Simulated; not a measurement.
# Ge4Li4Al4, a composed functional: a self-consistent calculation at fixed positions

Program: an electronic-structure code (development build), plane waves with its own PAW datasets. The cell is disordered. It was generated, and needn't be a real material.

## Input

Lengths are in Å, energies in eV and positions fractional. Keys for the starting density, mixing and convergence are left out.

```yaml
crystal:
  lattice:
    - [6.839123, -0.626204, -1.55228]
    - [0.96245, 6.727508, -0.746748]
    - [1.171111, -1.582989, 4.960214]
  atoms:
    - { symbol: Ge, position: [0.437479, 0.976018, 0.493105] }
    - { symbol: Ge, position: [0.627932, 0.262667, 0.867089] }
    - { symbol: Ge, position: [0.631567, 0.840225, 0.81312] }
    - { symbol: Ge, position: [0.197231, 0.421428, 0.614968] }
    - { symbol: Li, position: [0.168754, 0.146892, 0.09511] }
    - { symbol: Li, position: [0.712254, 0.156446, 0.30571] }
    - { symbol: Li, position: [0.485589, 0.544374, 0.365217] }
    - { symbol: Li, position: [0.13083, 0.543208, 0.161623] }
    - { symbol: Al, position: [0.85508, 0.532886, 0.481755] }
    - { symbol: Al, position: [0.95495, 0.991468, 0.597247] }
    - { symbol: Al, position: [0.333705, 0.764399, 0.996696] }
    - { symbol: Al, position: [0.95753, 0.821708, 0.987466] }
kpoints:
  mp_grid: { grid: [3, 3, 4], shift: [0.5, 0.0, 0.5] }
magnetization:
  spin_polarized: false
scf:
  occupations: { method: fermi_dirac, width: 0.0108 }
  lower_state_search: "off"
hamiltonian:
  pseudopotentials: { kind: paw }
  xc: { exchange: { slater: 0.59, rpw86: 0.41 }, correlation: pbe }
basis:
  ecutwfc: 420
```

## Result

- Free energy: -19844.5938 eV per cell, -1653.7162 eV per atom (its zero depends on the PAW datasets)
- Energy extrapolated to zero smearing: -19844.5931 eV per cell
- Valence electrons: 80
- k-points at the start of the run: 18
- Spin: not polarised

Electrons near each atom are the smooth valence density's integral over a sphere (radii in Å: Ge 1.40, Li 1.40, Al 1.40). The spheres may overlap, only waves up to 11 Å⁻¹ are summed, and the values aren't ionic charges.

| Atom | Electrons |
|---|---|
| Ge 1 | 12.76 |
| Ge 2 | 12.65 |
| Ge 3 | 13.08 |
| Ge 4 | 12.74 |
| Li 5 | 2.64 |
| Li 6 | 2.76 |
| Li 7 | 2.72 |
| Li 8 | 2.84 |
| Al 9 | 1.97 |
| Al 10 | 1.78 |
| Al 11 | 2.09 |
| Al 12 | 2.07 |

Long-wave Fourier components of the smooth valence density, as the integral over the cell of the density times exp(-iG·r), in electrons:

| h k l | d, Å | Re | Im |
|---|---|---|---|
| 1 0 0 | 7.007 | -21.0 | 0.79 |
| 0 1 0 | 6.345 | 6.29 | -4.30 |
| 0 0 1 | 4.963 | -7.15 | 20.8 |
| 1 1 0 | 4.935 | -17.6 | 8.79 |
| 0 1 -1 | 4.869 | -1.19 | -0.40 |
| 1 -1 0 | 4.501 | -13.4 | 12.2 |
| 1 0 1 | 4.182 | -5.85 | 6.92 |
| 1 1 -1 | 4.010 | 22.5 | 13.6 |
| 1 -1 1 | 3.987 | -4.25 | -6.63 |
| 1 0 -1 | 3.930 | 8.92 | 24.6 |
| 2 0 0 | 3.503 | -2.32 | -21.9 |
| 0 1 1 | 3.358 | 0.97 | -1.06 |
| 0 2 -1 | 3.271 | -5.12 | 4.91 |
| 2 1 0 | 3.194 | 3.18 | 15.1 |

This state isn't known to be the ground state.
